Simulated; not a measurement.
# Os2As4, a composed functional: a self-consistent calculation at fixed positions

Program: an electronic-structure code (development build), plane waves with its own PAW datasets. The cell is a known structure type with other elements put in, then strained and with its atoms displaced. It was generated, and needn't be a real material.

## Input

Lengths are in Å, energies in eV and positions fractional. Keys for the starting density, mixing and convergence are left out.

```yaml
crystal:
  lattice:
    - [5.530463, -0.008613, 0.000816]
    - [-0.009695, 6.220826, -0.013571]
    - [0.000441, -0.006516, 2.985908]
  atoms:
    - { symbol: Os, position: [0.001566, 0.97531, 0.021404], spin: 2.0 }
    - { symbol: Os, position: [0.549357, 0.472312, 0.562338], spin: -2.0 }
    - { symbol: As, position: [0.161037, 0.354614, 0.933504] }
    - { symbol: As, position: [0.789178, 0.644204, 0.965809] }
    - { symbol: As, position: [0.739823, 0.129924, 0.543328] }
    - { symbol: As, position: [0.270421, 0.846912, 0.395289] }
kpoints:
  mp_grid: { grid: [2, 2, 4], shift: [0, 0, 0] }
magnetization:
  spin_polarized: true
scf:
  occupations: { method: fermi_dirac }
hamiltonian:
  pseudopotentials: { kind: paw }
  xc: { preset: r2scan0, exx: 0.243 }
basis:
  ecutwfc: 500
```

## Result

The hybrid ran on the mesh above. Its free energy and density were then corrected to a 3×3×6 mesh, by adding the change that an r2SCAN run showed between the two meshes.

- Free energy: -42239.3612 eV per cell, -7039.8935 eV per atom (its zero depends on the PAW datasets)
- Valence electrons: 92
- k-points at the start of the run: 12
- Spin: collinear
- Total spin moment of the cell: about -0.1 μB

Electrons near each atom are the smooth valence density's integral over a sphere (radii in Å: Os 1.40, As 1.40). The spheres may overlap, only waves up to 11 Å⁻¹ are summed, and the values aren't ionic charges. The spin moments are the program's own, from other spheres that don't overlap.

| Atom | Electrons | Spin moment, μB |
|---|---|---|
| Os 1 | 15.91 | -0.01 |
| Os 2 | 15.35 | -0.04 |
| As 3 | 14.10 | -0.03 |
| As 4 | 14.90 | 0.00 |
| As 5 | 14.65 | 0.00 |
| As 6 | 14.76 | 0.00 |

Long-wave Fourier components of the smooth valence density, as the integral over the cell of the density times exp(-iG·r), in electrons:

| h k l | d, Å | Re | Im |
|---|---|---|---|
| 0 1 0 | 6.221 | 0.42 | 0.88 |
| 1 0 0 | 5.530 | 8.18 | 5.65 |
| 1 -1 0 | 4.140 | 13.6 | -3.64 |
| 1 1 0 | 4.127 | 17.4 | -2.90 |
| 0 2 0 | 3.110 | 8.74 | 5.43 |
| 0 0 1 | 2.986 | 2.02 | 5.02 |
| 2 0 0 | 2.765 | -15.9 | -7.93 |
| 1 -2 0 | 2.715 | -34.3 | 2.75 |
| 1 2 0 | 2.707 | 32.6 | 6.74 |
| 0 1 -1 | 2.696 | -14.4 | 12.7 |
| 0 1 1 | 2.687 | 2.80 | -5.87 |
| 1 0 1 | 2.628 | 15.2 | -3.42 |
| 1 0 -1 | 2.627 | 30.7 | -1.38 |
| 2 -1 0 | 2.530 | 10.7 | 10.5 |

This state isn't known to be the ground state. The atoms' spin moments are those before the correction to the finer mesh.
